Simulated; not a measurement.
# Sm2Al4Si4, LDA: a self-consistent calculation at fixed positions

Program: an electronic-structure code (development build), plane waves with its own PAW datasets. The cell is a slab in vacuum. It was generated, and needn't be a real material.

## Input

Lengths are in Å, energies in eV and positions fractional. Keys for the starting density, mixing and convergence are left out.

```yaml
crystal:
  lattice:
    - [4.329159, 0.0, 0.0]
    - [-2.307714, -3.613098, 0.0]
    - [0.0, 0.0, 20.305727]
  atoms:
    - { symbol: Sm, position: [0.015619, 0.998289, 0.159297] }
    - { symbol: Sm, position: [0.940226, 0.006739, 0.495424] }
    - { symbol: Al, position: [0.671512, 0.339401, 0.03793] }
    - { symbol: Al, position: [0.622215, 0.330409, 0.369031] }
    - { symbol: Al, position: [0.282348, 0.599867, 0.270735] }
    - { symbol: Al, position: [0.268217, 0.644312, 0.609849] }
    - { symbol: Si, position: [0.649995, 0.333508, 0.251595] }
    - { symbol: Si, position: [0.605655, 0.289583, 0.576397] }
    - { symbol: Si, position: [0.278606, 0.629096, 0.075188] }
    - { symbol: Si, position: [0.280676, 0.679042, 0.402065] }
kpoints:
  mp_grid: { grid: [5, 5, 1], shift: [0.0, 0.0, 0.0] }
magnetization:
  spin_polarized: false
scf:
  occupations: { method: fermi_dirac }
  lower_state_search: "off"
hamiltonian:
  pseudopotentials: { kind: paw }
  xc: lda
basis:
  ecutwfc: 420
```

## Result

- Free energy: -20575.5202 eV per cell, -2057.5520 eV per atom (its zero depends on the PAW datasets)
- Energy extrapolated to zero smearing: -20574.6607 eV per cell
- Valence electrons: 60
- k-points at the start of the run: 13
- Spin: not polarised

Electrons near each atom are the smooth valence density's integral over a sphere (radii in Å: Sm 1.40, Al 1.40, Si 1.40). The spheres may overlap, only waves up to 11 Å⁻¹ are summed, and the values aren't ionic charges.

| Atom | Electrons |
|---|---|
| Sm 1 | 13.74 |
| Sm 2 | 13.73 |
| Al 3 | 1.95 |
| Al 4 | 2.20 |
| Al 5 | 2.19 |
| Al 6 | 1.98 |
| Si 7 | 3.55 |
| Si 8 | 3.36 |
| Si 9 | 3.33 |
| Si 10 | 3.38 |

Long-wave Fourier components of the smooth valence density, as the integral over the cell of the density times exp(-iG·r), in electrons:

| h k l | d, Å | Re | Im |
|---|---|---|---|
| 0 0 1 | 20.306 | -12.2 | -23.7 |
| 0 0 2 | 10.153 | 10.5 | -15.6 |
| 0 0 3 | 6.769 | -21.3 | -1.84 |
| 0 0 4 | 5.076 | 2.34 | 4.34 |
| 0 0 5 | 4.061 | -4.26 | 5.36 |
| 1 -1 0 | 3.778 | 14.0 | 2.08 |
| 1 -1 1 | 3.714 | -3.57 | -10.6 |
| 1 -1 -1 | 3.714 | -1.80 | 3.23 |
| 1 0 0 | 3.648 | 15.3 | 1.43 |
| 0 1 0 | 3.613 | 14.9 | -1.04 |
| 1 0 1 | 3.591 | -3.85 | -11.6 |
| 1 0 -1 | 3.591 | -1.28 | 3.06 |
| 0 1 1 | 3.557 | -4.20 | -5.21 |
| 0 1 -1 | 3.557 | -4.47 | 7.31 |

This state isn't known to be the ground state. Spin polarisation was switched off, and a magnetic state may lie much lower.
